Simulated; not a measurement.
# O3VY, HSE06: a self-consistent calculation at fixed positions

Program: an electronic-structure code (development build), plane waves with its own PAW datasets. The cell is a known structure type with other elements put in, then strained and with its atoms displaced. It was generated, and needn't be a real material.

## Input

Lengths are in Å, energies in eV and positions fractional. Keys for the starting density, mixing and convergence are left out.

```yaml
crystal:
  lattice:
    - [3.830393, 0.005265, -0.004189]
    - [0.005265, 3.858818, 0.025805]
    - [-0.004189, 0.025805, 3.868312]
  atoms:
    - { symbol: O, position: [0.494404, 0.489273, 0.990154] }
    - { symbol: O, position: [0.007085, 0.536798, 0.490537] }
    - { symbol: O, position: [0.48628, 0.004679, 0.506278] }
    - { symbol: V, position: [0.515842, 0.509331, 0.492518], spin: 2.0 }
    - { symbol: "Y", position: [0.995776, 0.002365, 0.007962] }
kpoints:
  mp_grid: { grid: [3, 3, 3], shift: [0, 0, 0] }
magnetization:
  spin_polarized: true
scf:
  occupations: { method: cold, width: 0.0108 }
hamiltonian:
  pseudopotentials: { kind: paw }
  xc: hse06
basis:
  ecutwfc: 420
```

## Result

The hybrid ran on the mesh above. Its free energy and density were then corrected to a 5×5×5 mesh, by adding the change that a PBE run showed between the two meshes.

- Free energy: -8470.7794 eV per cell, -1694.1559 eV per atom (its zero depends on the PAW datasets)
- Valence electrons: 42
- k-points at the start of the run: 14
- Spin: collinear
- Total spin moment of the cell: about 1.9 μB

Electrons near each atom are the smooth valence density's integral over a sphere (radii in Å: O 0.95, V 1.40, Y 1.40). The spheres may overlap, only waves up to 11 Å⁻¹ are summed, and the values aren't ionic charges. The spin moments are the program's own, from other spheres that don't overlap.

| Atom | Electrons | Spin moment, μB |
|---|---|---|
| O 1 | 5.78 | 0.02 |
| O 2 | 5.80 | 0.02 |
| O 3 | 5.78 | 0.02 |
| V 4 | 13.56 | 1.42 |
| Y 5 | 8.51 | 0.02 |

Long-wave Fourier components of the smooth valence density, as its integral over the cell times exp(-iG·r), in electrons:

| h k l | d, Å | Re | Im |
|---|---|---|---|
| 0 0 1 | 3.868 | -8.23 | -0.58 |
| 0 1 0 | 3.858 | -8.08 | 1.16 |
| 1 0 0 | 3.830 | -8.19 | 0.27 |
| 0 1 1 | 2.750 | 8.15 | -1.39 |
| 1 0 -1 | 2.725 | 7.88 | 0.32 |
| 1 1 0 | 2.722 | 8.13 | 0.20 |
| 1 0 1 | 2.719 | 8.08 | -0.81 |
| 1 -1 0 | 2.715 | 8.06 | -1.58 |
| 0 1 -1 | 2.714 | 7.74 | -1.94 |
| 1 1 1 | 2.234 | 7.41 | 0.48 |
| 1 -1 -1 | 2.234 | 7.50 | 1.55 |
| 1 1 -1 | 2.218 | 7.41 | 0.85 |
| 1 -1 1 | 2.211 | 7.33 | 1.15 |
| 0 0 2 | 1.934 | 16.7 | 0.73 |

This state isn't known to be the ground state. A hybrid can settle in a wrong state on a partly filled d or f shell, so these values are doubtful.
